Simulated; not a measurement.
# Li2GeTeO6, PBE: a self-consistent calculation at fixed positions

Program: an electronic-structure code (development build), plane waves with its own PAW datasets. The cell is strained, with displaced atoms. It was generated, and needn't be a real material.

## Input

Lengths are in Å, energies in eV and positions fractional. Keys for the starting density, mixing and convergence are left out.

```yaml
crystal:
  lattice:
    - [2.583982, 4.393384, -0.036427]
    - [-2.535946, 4.36565, -0.021267]
    - [-0.030512, -2.951537, 4.763467]
  atoms:
    - { symbol: Li, position: [0.30176, 0.278439, 0.913873] }
    - { symbol: Li, position: [0.069342, 0.039881, 0.090667] }
    - { symbol: Ge, position: [0.457519, 0.53938, 0.522541] }
    - { symbol: Te, position: [0.849906, 0.793887, 0.499402] }
    - { symbol: O, position: [0.821416, 0.635857, 0.712118] }
    - { symbol: O, position: [0.259608, 0.851796, 0.708147] }
    - { symbol: O, position: [0.593211, 0.249562, 0.709935] }
    - { symbol: O, position: [0.1328, 0.446202, 0.251978] }
    - { symbol: O, position: [0.724811, 0.070051, 0.26692] }
    - { symbol: O, position: [0.509542, 0.68387, 0.288069] }
kpoints:
  mp_grid: { grid: [4, 4, 4], shift: [0.5, 0.5, 0.5] }
magnetization:
  spin_polarized: false
scf:
  occupations: { method: fermi_dirac }
  lower_state_search: "off"
hamiltonian:
  pseudopotentials: { kind: paw }
  xc: pbe
basis:
  ecutwfc: 420
```

## Result

- Free energy: -15085.7534 eV per cell, -1508.5753 eV per atom (its zero depends on the PAW datasets)
- Energy extrapolated to zero smearing: -15085.7534 eV per cell
- Valence electrons: 72
- k-points at the start of the run: 32
- Spin: not polarised

Electrons near each atom are the smooth valence density's integral over a sphere (radii in Å: Li 1.40, Ge 1.40, Te 1.40, O 0.95). The spheres may overlap, only waves up to 11 Å⁻¹ are summed, and the values aren't ionic charges.

| Atom | Electrons |
|---|---|
| Li 1 | 2.98 |
| Li 2 | 2.88 |
| Ge 3 | 15.74 |
| Te 4 | 15.50 |
| O 5 | 5.89 |
| O 6 | 6.00 |
| O 7 | 5.72 |
| O 8 | 5.82 |
| O 9 | 5.64 |
| O 10 | 5.91 |

Long-wave Fourier components of the smooth valence density, as its integral over the cell times exp(-iG·r), in electrons:

| h k l | d, Å | Re | Im |
|---|---|---|---|
| 0 0 1 | 4.744 | -25.6 | 1.05 |
| 1 0 0 | 4.225 | -7.69 | 7.52 |
| 1 1 -1 | 4.201 | -7.01 | -11.6 |
| 0 1 0 | 4.201 | -8.42 | 14.7 |
| 1 0 -1 | 3.788 | 6.40 | -6.57 |
| 0 1 -1 | 3.744 | 10.1 | -15.6 |
| 1 1 0 | 3.708 | 4.17 | 10.4 |
| 1 1 -2 | 2.779 | 4.39 | 9.86 |
| 0 1 1 | 2.764 | 6.26 | -14.3 |
| 1 0 1 | 2.761 | 6.24 | -9.75 |
| 1 -1 0 | 2.560 | 12.4 | 2.31 |
| 2 1 -1 | 2.548 | 4.97 | 5.38 |
| 1 2 -1 | 2.524 | 6.97 | 1.15 |
| 1 0 -2 | 2.409 | -0.04 | 0.87 |

This state isn't known to be the ground state.
